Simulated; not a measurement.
# Ti2Ga2O6, a composed functional: a self-consistent calculation at fixed positions

Program: an electronic-structure code (development build), plane waves with its own PAW datasets. The cell is a known structure type with other elements put in, at an estimated volume. It was generated, and needn't be a real material.

## Input

Lengths are in Å, energies in eV and positions fractional. Keys for the starting density, mixing and convergence are left out.

```yaml
crystal:
  lattice:
    - [2.41391769, 4.18102162, 0.0]
    - [-2.41391769, 4.18102162, 0.0]
    - [0.0, -2.78734741, 4.9965591]
  atoms:
    - { symbol: Ti, position: [0.0, 0.0, 0.0] }
    - { symbol: Ti, position: [0.5, 0.5, 0.5] }
    - { symbol: Ga, position: [0.25, 0.25, 0.75] }
    - { symbol: Ga, position: [0.75, 0.75, 0.25] }
    - { symbol: O, position: [0.55201, 0.25, 0.75] }
    - { symbol: O, position: [0.94799, 0.55201, 0.75] }
    - { symbol: O, position: [0.25, 0.94799, 0.75] }
    - { symbol: O, position: [0.44799, 0.75, 0.25] }
    - { symbol: O, position: [0.05201, 0.44799, 0.25] }
    - { symbol: O, position: [0.75, 0.05201, 0.25] }
kpoints:
  mp_grid: { grid: [5, 5, 4], shift: [0.5, 0.5, 0.0] }
magnetization:
  spin_polarized: false
scf:
  occupations: { method: fermi_dirac }
  lower_state_search: "off"
hamiltonian:
  pseudopotentials: { kind: paw }
  xc:
    exchange: { pbe: { weight: 1.0, kappa: 0.915, mu: 0.1937 } }
    correlation: pbesol
total_charge: 2
basis:
  ecutwfc: 420
```

## Result

- Free energy: -15965.9211 eV per cell, -1596.5921 eV per atom (its zero depends on the PAW datasets)
- Energy extrapolated to zero smearing: -15965.9209 eV per cell
- Valence electrons: 84
- k-points at the start of the run: 33
- Spin: not polarised

Electrons near each atom are the smooth valence density's integral over a sphere (radii in Å: Ti 1.40, Ga 1.40, O 0.95). The spheres may overlap, only waves up to 11 Å⁻¹ are summed, and the values aren't ionic charges.

| Atom | Electrons |
|---|---|
| Ti 1 | 10.78 |
| Ti 2 | 10.78 |
| Ga 3 | 17.54 |
| Ga 4 | 17.54 |
| O 5 | 6.00 |
| O 6 | 6.00 |
| O 7 | 6.00 |
| O 8 | 6.00 |
| O 9 | 6.00 |
| O 10 | 6.00 |

Long-wave Fourier components of the smooth valence density, as its integral over the cell times exp(-iG·r), in electrons:

| h k l | d, Å | Re | Im |
|---|---|---|---|
| 1 1 0 | 3.651 | -7.08 | 0.00 |
| 0 1 -1 | 3.651 | -7.08 | 0.00 |
| 1 0 -1 | 3.651 | -7.08 | 0.00 |
| 1 1 -2 | 2.791 | 33.6 | 0.00 |
| 0 1 1 | 2.791 | 33.6 | 0.00 |
| 1 0 1 | 2.791 | 33.6 | 0.00 |
| 0 0 2 | 2.498 | -28.0 | 0.00 |
| 1 2 -1 | 2.414 | 16.6 | 0.00 |
| 2 1 -1 | 2.414 | 16.6 | 0.00 |
| 1 -1 0 | 2.414 | 16.6 | 0.00 |
| 1 2 0 | 2.174 | 17.1 | 0.00 |
| 1 2 -2 | 2.174 | -17.1 | 0.00 |
| 2 1 0 | 2.174 | -17.1 | 0.00 |
| 2 1 -2 | 2.174 | 17.1 | 0.00 |

This state isn't known to be the ground state.
